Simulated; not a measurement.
# Pd3Sc, PBE0: a self-consistent calculation at fixed positions

Program: an electronic-structure code (development build), plane waves with its own PAW datasets. The cell matches entry 1523568 of the Crystallography Open Database, at 0.977 times its volume per atom.

## Input

Lengths are in Å, energies in eV and positions fractional. Keys for the starting density, mixing and convergence are left out.

```yaml
crystal:
  lattice:
    - [3.93891, 0.0, 0.0]
    - [0.0, 3.93891, 0.0]
    - [0.0, 0.0, 3.93891]
  atoms:
    - { symbol: Pd, position: [0.0, 0.5, 0.5] }
    - { symbol: Pd, position: [0.5, 0.0, 0.5] }
    - { symbol: Pd, position: [0.5, 0.5, 0.0] }
    - { symbol: Sc, position: [0.0, 0.0, 0.0] }
kpoints:
  mp_grid: { grid: [3, 3, 3], shift: [0, 0, 0] }
magnetization:
  spin_polarized: false
scf:
  occupations: { method: fermi_dirac }
hamiltonian:
  pseudopotentials: { kind: paw }
  xc: pbe0
basis:
  ecutwfc: 420
```

## Result

The hybrid ran on the mesh above. Its free energy and density were then corrected to a 5×5×5 mesh, by adding the change that a PBE run showed between the two meshes.

- Free energy: -23064.0327 eV per cell, -5766.0082 eV per atom (its zero depends on the PAW datasets)
- Valence electrons: 65
- k-points at the start of the run: 4
- Spin: not polarised

Electrons near each atom are the smooth valence density's integral over a sphere (radii in Å: Pd 1.40, Sc 1.40). The spheres may overlap, only waves up to 11 Å⁻¹ are summed, and the values aren't ionic charges.

| Atom | Electrons |
|---|---|
| Pd 1 | 17.50 |
| Pd 2 | 17.50 |
| Pd 3 | 17.50 |
| Sc 4 | 9.63 |

Long-wave Fourier components of the smooth valence density, as its integral over the cell times exp(-iG·r), in electrons:

| h k l | d, Å | Re | Im |
|---|---|---|---|
| 0 0 1 | 3.939 | -6.30 | 0.00 |
| 0 1 0 | 3.939 | -6.30 | 0.00 |
| 1 0 0 | 3.939 | -6.30 | 0.00 |
| 0 1 1 | 2.785 | -5.15 | 0.00 |
| 0 1 -1 | 2.785 | -5.15 | 0.00 |
| 1 0 1 | 2.785 | -5.15 | 0.00 |
| 1 0 -1 | 2.785 | -5.15 | 0.00 |
| 1 1 0 | 2.785 | -5.15 | 0.00 |
| 1 -1 0 | 2.785 | -5.15 | 0.00 |
| 1 1 1 | 2.274 | 31.2 | 0.00 |
| 1 1 -1 | 2.274 | 31.2 | 0.00 |
| 1 -1 1 | 2.274 | 31.2 | 0.00 |
| 1 -1 -1 | 2.274 | 31.2 | 0.00 |
| 0 0 2 | 1.970 | 25.6 | 0.00 |

This state isn't known to be the ground state.
